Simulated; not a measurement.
# B3C2Y2, PBE: a self-consistent calculation at fixed positions

Program: an electronic-structure code (development build), plane waves with its own PAW datasets. The cell is strained, with displaced atoms. It was generated, and needn't be a real material.

## Input

Lengths are in Å, energies in eV and positions fractional. Keys for the starting density, mixing and convergence are left out.

```yaml
crystal:
  lattice:
    - [3.344502, -0.006185, 0.013377]
    - [1.684752, -6.92348, -0.12121]
    - [-0.014265, -0.067475, -3.658]
  atoms:
    - { symbol: B, position: [0.982189, 0.002288, 0.008936] }
    - { symbol: C, position: [0.12377, 0.778466, 0.034918] }
    - { symbol: C, position: [0.920304, 0.223769, 0.992845] }
    - { symbol: B, position: [0.155332, 0.576053, 0.05866] }
    - { symbol: B, position: [0.833648, 0.438247, 0.013545] }
    - { symbol: "Y", position: [0.389837, 0.277544, 0.502156] }
    - { symbol: "Y", position: [0.672245, 0.746706, 0.473697] }
kpoints:
  mp_grid: { grid: [6, 3, 5], shift: [0.5, 0.0, 0.0] }
magnetization:
  spin_polarized: false
scf:
  occupations: { method: fermi_dirac }
  lower_state_search: "off"
hamiltonian:
  pseudopotentials: { kind: paw }
  xc: pbe
basis:
  ecutwfc: 420
```

## Result

- Free energy: -8669.1862 eV per cell, -1238.4552 eV per atom (its zero depends on the PAW datasets)
- Energy extrapolated to zero smearing: -8669.1449 eV per cell
- Valence electrons: 39
- k-points at the start of the run: 45
- Spin: not polarised

Electrons near each atom are the smooth valence density's integral over a sphere (radii in Å: B 1.15, C 1.06, Y 1.40). The spheres may overlap, only waves up to 11 Å⁻¹ are summed, and the values aren't ionic charges.

| Atom | Electrons |
|---|---|
| B 1 | 3.26 |
| C 2 | 4.34 |
| C 3 | 4.22 |
| B 4 | 3.65 |
| B 5 | 3.46 |
| Y 6 | 9.09 |
| Y 7 | 9.17 |

Long-wave Fourier components of the smooth valence density, as its integral over the cell times exp(-iG·r), in electrons:

| h k l | d, Å | Re | Im |
|---|---|---|---|
| 0 1 0 | 6.917 | -2.75 | 0.30 |
| 0 0 1 | 3.656 | -1.95 | -2.43 |
| 0 2 0 | 3.458 | -13.2 | 1.64 |
| 0 1 1 | 3.283 | 2.78 | 0.49 |
| 1 1 0 | 3.254 | -3.10 | 1.84 |
| 1 0 0 | 3.248 | 0.27 | 1.06 |
| 0 1 -1 | 3.184 | -1.10 | -0.47 |
| 1 2 0 | 2.712 | 4.87 | -1.96 |
| 1 -1 0 | 2.702 | 4.89 | -0.70 |
| 0 2 1 | 2.560 | 6.74 | -0.73 |
| 0 2 -1 | 2.467 | 6.52 | -1.89 |
| 1 0 -1 | 2.448 | 9.76 | -0.91 |
| 1 1 1 | 2.432 | 8.83 | -1.61 |
| 1 1 -1 | 2.429 | 8.34 | -2.17 |

This state isn't known to be the ground state.
